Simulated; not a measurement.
# Ba2MnSeO6, a composed functional: a self-consistent calculation at fixed positions

Program: an electronic-structure code (development build), plane waves with its own PAW datasets. The cell is a slab in vacuum. It was generated, and needn't be a real material.

## Input

Lengths are in Å, energies in eV and positions fractional. Keys for the starting density, mixing and convergence are left out.

```yaml
crystal:
  lattice:
    - [5.795395, 0.0, 0.0]
    - [2.946049, 5.020292, 0.0]
    - [0.0, 0.0, 20.78492075]
  atoms:
    - { symbol: Ba, position: [0.374814, 0.337384, 0.47956945] }
    - { symbol: Ba, position: [0.987956, 0.113634, 0.58918224] }
    - { symbol: Mn, position: [0.038165, 0.051493, 0.40895032] }
    - { symbol: Se, position: [0.7481, 0.69134, 0.52069151] }
    - { symbol: O, position: [0.845851, 0.420294, 0.4862339] }
    - { symbol: O, position: [0.349927, 0.913407, 0.47542542] }
    - { symbol: O, position: [0.488911, 0.069149, 0.59104968] }
    - { symbol: O, position: [0.01703, 0.590101, 0.58344649] }
    - { symbol: O, position: [0.511756, 0.576516, 0.58572426] }
    - { symbol: O, position: [0.883567, 0.883858, 0.48549649] }
kpoints:
  mp_grid: { grid: [4, 4, 1], shift: [0.5, 0.0, 0.0] }
magnetization:
  spin_polarized: false
scf:
  occupations: { method: fermi_dirac, width: 0.1299 }
  lower_state_search: "off"
hamiltonian:
  pseudopotentials: { kind: paw }
  xc: { exchange: b88, correlation: lyp }
efield:
  axis: 3
  dipole_correction: true
  amplitude: -0.295
basis:
  ecutwfc: 420
```

## Result

- Free energy: -24731.1877 eV per cell, -2473.1188 eV per atom (its zero depends on the PAW datasets)
- Energy extrapolated to zero smearing: -24730.7179 eV per cell
- Valence electrons: 87
- k-points at the start of the run: 8
- Spin: not polarised

Electrons near each atom are the smooth valence density's integral over a sphere (radii in Å: Ba 1.40, Mn 1.40, Se 1.40, O 0.95). The spheres may overlap, only waves up to 11 Å⁻¹ are summed, and the values aren't ionic charges.

| Atom | Electrons |
|---|---|
| Ba 1 | 7.40 |
| Ba 2 | 7.36 |
| Mn 3 | 13.93 |
| Se 4 | 16.74 |
| O 5 | 5.96 |
| O 6 | 5.53 |
| O 7 | 5.38 |
| O 8 | 5.55 |
| O 9 | 5.40 |
| O 10 | 5.66 |

Long-wave Fourier components of the smooth valence density, as its integral over the cell times exp(-iG·r), in electrons:

| h k l | d, Å | Re | Im |
|---|---|---|---|
| 0 0 1 | 20.785 | -79.2 | 5.43 |
| 0 0 2 | 10.393 | 58.8 | -8.69 |
| 0 0 3 | 6.928 | -33.0 | 8.57 |
| 0 0 4 | 5.196 | 10.2 | -5.39 |
| 1 1 0 | 5.040 | -3.21 | -12.3 |
| 0 1 0 | 5.020 | 8.30 | 5.93 |
| 1 0 0 | 4.998 | 12.4 | 9.27 |
| 1 1 1 | 4.898 | 2.33 | 3.89 |
| 1 1 -1 | 4.898 | 7.24 | 18.0 |
| 0 1 1 | 4.880 | -9.38 | -13.8 |
| 0 1 -1 | 4.880 | -2.90 | 0.35 |
| 1 0 1 | 4.860 | -14.2 | -15.8 |
| 1 0 -1 | 4.860 | -6.51 | -3.58 |
| 1 1 2 | 4.535 | -4.77 | 4.77 |

This state isn't known to be the ground state.
